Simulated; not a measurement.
# Ba8As4, PBE: a self-consistent calculation at fixed positions

Program: an electronic-structure code (development build), plane waves with its own PAW datasets. The cell is a slab in vacuum. It was generated, and needn't be a real material.

## Input

Lengths are in Å, energies in eV and positions fractional. Keys for the starting density, mixing and convergence are left out.

```yaml
crystal:
  lattice:
    - [5.01122, 0.0, 0.0]
    - [2.345299, 9.101713, 0.0]
    - [0.0, 0.0, 22.359803]
  atoms:
    - { symbol: Ba, position: [0.952415, 0.097438, 0.161049] }
    - { symbol: Ba, position: [0.925077, 0.243479, 0.379772] }
    - { symbol: Ba, position: [0.501395, 0.083004, 0.042488] }
    - { symbol: Ba, position: [0.405665, 0.193741, 0.269259] }
    - { symbol: Ba, position: [0.284116, 0.420215, 0.126973] }
    - { symbol: Ba, position: [0.209193, 0.624076, 0.33426] }
    - { symbol: Ba, position: [0.591394, 0.802709, 0.20809] }
    - { symbol: Ba, position: [0.509819, 0.94988, 0.397758] }
    - { symbol: As, position: [0.127254, 0.772454, 0.051486] }
    - { symbol: As, position: [0.987902, 0.962877, 0.307769] }
    - { symbol: As, position: [0.846367, 0.270293, 0.016766] }
    - { symbol: As, position: [0.824567, 0.450929, 0.251632] }
kpoints:
  mp_grid: { grid: [4, 2, 1], shift: [0.0, 0.5, 0.0] }
magnetization:
  spin_polarized: false
scf:
  occupations: { method: fermi_dirac }
  lower_state_search: "off"
hamiltonian:
  pseudopotentials: { kind: paw }
  xc: pbe
basis:
  ecutwfc: 420
```

## Result

- Free energy: -67023.9783 eV per cell, -5585.3315 eV per atom (its zero depends on the PAW datasets)
- Energy extrapolated to zero smearing: -67023.7416 eV per cell
- Valence electrons: 140
- k-points at the start of the run: 4
- Spin: not polarised

Electrons near each atom are the smooth valence density's integral over a sphere (radii in Å: Ba 1.40, As 1.40). The spheres may overlap, only waves up to 11 Å⁻¹ are summed, and the values aren't ionic charges.

| Atom | Electrons |
|---|---|
| Ba 1 | 7.43 |
| Ba 2 | 7.44 |
| Ba 3 | 7.43 |
| Ba 4 | 7.48 |
| Ba 5 | 7.34 |
| Ba 6 | 7.37 |
| Ba 7 | 7.36 |
| Ba 8 | 7.42 |
| As 9 | 13.63 |
| As 10 | 14.13 |
| As 11 | 13.88 |
| As 12 | 13.95 |

Long-wave Fourier components of the smooth valence density, as its integral over the cell times exp(-iG·r), in electrons:

| h k l | d, Å | Re | Im |
|---|---|---|---|
| 0 0 1 | 22.360 | 26.6 | -93.0 |
| 0 0 2 | 11.180 | -14.0 | -0.32 |
| 0 1 0 | 9.102 | 15.6 | -14.4 |
| 0 1 1 | 8.430 | -8.17 | -15.0 |
| 0 1 -1 | 8.430 | 3.33 | 0.73 |
| 0 0 3 | 7.453 | 39.3 | -8.21 |
| 0 1 2 | 7.058 | 5.78 | 3.76 |
| 0 1 -2 | 7.058 | 6.22 | -11.1 |
| 0 1 3 | 5.766 | 12.8 | -15.8 |
| 0 1 -3 | 5.766 | 8.07 | 6.92 |
| 0 0 4 | 5.590 | 15.8 | -31.2 |
| 1 0 0 | 4.853 | 23.6 | 6.63 |
| 1 1 0 | 4.809 | 18.9 | -4.28 |
| 0 1 4 | 4.763 | -1.63 | -14.2 |

This state isn't known to be the ground state.
